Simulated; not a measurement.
# Pd3Tl3Er3, PBE: a self-consistent calculation at fixed positions

Program: an electronic-structure code (development build), plane waves with its own PAW datasets. The cell is a known structure type with other elements put in, then strained and with its atoms displaced. It was generated, and needn't be a real material.

## Input

Lengths are in Å, energies in eV and positions fractional. Keys for the starting density, mixing and convergence are left out.

```yaml
crystal:
  lattice:
    - [3.922239, 6.610784, 0.018372]
    - [-3.799733, 6.540055, -0.055582]
    - [0.036948, -0.010733, 3.726506]
  atoms:
    - { symbol: Pd, position: [0.99293, 0.003697, 0.491422] }
    - { symbol: Tl, position: [0.249948, 0.716573, 0.0237] }
    - { symbol: Tl, position: [0.767107, 0.007297, 0.986553] }
    - { symbol: Tl, position: [0.999603, 0.235186, 0.993644] }
    - { symbol: Er, position: [0.608425, 0.400441, 0.486199] }
    - { symbol: Er, position: [0.440871, 0.984705, 0.47724] }
    - { symbol: Er, position: [0.028358, 0.568745, 0.47539] }
    - { symbol: Pd, position: [0.339647, 0.366298, 0.993825] }
    - { symbol: Pd, position: [0.64118, 0.684495, 0.049662] }
kpoints:
  mp_grid: { grid: [3, 3, 5], shift: [0.5, 0.5, 0.5] }
magnetization:
  spin_polarized: false
scf:
  occupations: { method: fermi_dirac }
  lower_state_search: "off"
hamiltonian:
  pseudopotentials: { kind: paw }
  xc: pbe
basis:
  ecutwfc: 420
```

## Result

- Free energy: -91512.2564 eV per cell, -10168.0285 eV per atom (its zero depends on the PAW datasets)
- Energy extrapolated to zero smearing: -91511.4104 eV per cell
- Valence electrons: 159
- k-points at the start of the run: 23
- Spin: not polarised

Electrons near each atom are the smooth valence density's integral over a sphere (radii in Å: Pd 1.40, Tl 1.40, Er 1.40). The spheres may overlap, only waves up to 11 Å⁻¹ are summed, and the values aren't ionic charges.

| Atom | Electrons |
|---|---|
| Pd 1 | 17.70 |
| Tl 2 | 11.64 |
| Tl 3 | 11.60 |
| Tl 4 | 11.54 |
| Er 5 | 20.11 |
| Er 6 | 20.07 |
| Er 7 | 20.07 |
| Pd 8 | 17.55 |
| Pd 9 | 17.39 |

Long-wave Fourier components of the smooth valence density, as its integral over the cell times exp(-iG·r), in electrons:

| h k l | d, Å | Re | Im |
|---|---|---|---|
| 1 0 0 | 6.712 | -4.67 | 1.33 |
| 0 1 0 | 6.604 | -5.55 | 0.32 |
| 1 1 0 | 6.574 | 3.99 | 5.12 |
| 1 -1 0 | 3.860 | 5.44 | 1.25 |
| 2 1 0 | 3.842 | 21.6 | 20.5 |
| 1 2 0 | 3.781 | 9.61 | -24.4 |
| 0 0 1 | 3.726 | -10.8 | -10.9 |
| 2 0 0 | 3.356 | 26.3 | -8.35 |
| 0 2 0 | 3.302 | 25.8 | 3.37 |
| 2 2 0 | 3.287 | 16.5 | 4.31 |
| 1 0 1 | 3.277 | -5.86 | -0.69 |
| 0 1 -1 | 3.273 | -13.5 | -0.01 |
| 1 1 -1 | 3.250 | 2.21 | -0.90 |
| 1 0 -1 | 3.239 | -8.38 | -5.88 |

This state isn't known to be the ground state.
